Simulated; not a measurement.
# Te4Th2I4, PBEsol with spin-orbit coupling: a self-consistent calculation at fixed positions

Program: an electronic-structure code (development build), plane waves with its own PAW datasets. The cell is strained, with displaced atoms. It was generated, and needn't be a real material.

## Input

Lengths are in Å, energies in eV and positions fractional. Keys for the starting density, mixing and convergence are left out.

```yaml
crystal:
  lattice:
    - [7.700026, 0.027252, 0.171479]
    - [3.824451, -7.239912, 0.057726]
    - [2.662778, -0.018145, -7.044172]
  atoms:
    - { symbol: Te, position: [0.137392, 0.008852, 0.656247] }
    - { symbol: Te, position: [0.85893, 0.994808, 0.3555] }
    - { symbol: Th, position: [0.136527, 0.722316, 0.999182] }
    - { symbol: Th, position: [0.85658, 0.289039, 0.995217] }
    - { symbol: Te, position: [0.654644, 0.999275, 0.118934] }
    - { symbol: Te, position: [0.339481, 0.005075, 0.875452] }
    - { symbol: I, position: [0.432787, 0.584617, 0.254322] }
    - { symbol: I, position: [0.981347, 0.572136, 0.745392] }
    - { symbol: I, position: [0.559438, 0.416724, 0.741534] }
    - { symbol: I, position: [0.027497, 0.415576, 0.251795] }
kpoints:
  mp_grid: { grid: [3, 3, 3], shift: [0.0, 0.0, 0.0] }
magnetization:
  noncollinear: true
  spin_orbit: true
scf:
  occupations: { method: cold, width: 0.0641 }
hamiltonian:
  pseudopotentials: { kind: paw_fr }
  xc: pbesol
basis:
  ecutwfc: 420
```

## Result

- Free energy: -83622.7848 eV per cell, -8362.2785 eV per atom (its zero depends on the PAW datasets)
- Energy extrapolated to zero smearing: -83622.7848 eV per cell
- Valence electrons: 156
- k-points at the start of the run: 14
- Spin: spinor wavefunctions, with every site's spin moment under 0.01 μB

Electrons near each atom are the smooth valence density's integral over a sphere (radii in Å: Te 1.40, Th 1.40, I 1.40). The spheres may overlap, only waves up to 11 Å⁻¹ are summed, and the values aren't ionic charges.

| Atom | Electrons |
|---|---|
| Te 1 | 14.19 |
| Te 2 | 14.11 |
| Th 3 | 8.46 |
| Th 4 | 8.47 |
| Te 5 | 14.11 |
| Te 6 | 14.17 |
| I 7 | 15.12 |
| I 8 | 15.14 |
| I 9 | 15.12 |
| I 10 | 15.12 |

Long-wave Fourier components of the smooth valence density, as its integral over the cell times exp(-iG·r), in electrons:

| h k l | d, Å | Re | Im |
|---|---|---|---|
| 0 1 0 | 7.253 | -0.05 | -1.52 |
| 0 0 1 | 7.102 | 20.9 | 1.26 |
| 1 0 0 | 6.519 | 16.1 | -1.31 |
| 1 1 0 | 6.471 | 13.9 | 0.06 |
| 1 0 1 | 5.716 | 7.28 | 0.11 |
| 1 1 1 | 5.711 | 8.72 | -0.48 |
| 0 1 1 | 5.094 | 4.25 | 0.34 |
| 0 1 -1 | 5.055 | -0.42 | -0.19 |
| 1 0 -1 | 4.221 | -24.4 | -1.14 |
| 1 1 -1 | 4.197 | -27.6 | -0.80 |
| 1 -1 0 | 4.042 | -12.2 | 1.11 |
| 1 2 0 | 4.008 | -13.8 | 1.02 |
| 1 -1 1 | 3.819 | 32.6 | -0.64 |
| 1 2 1 | 3.814 | 33.9 | 1.47 |

This state isn't known to be the ground state.
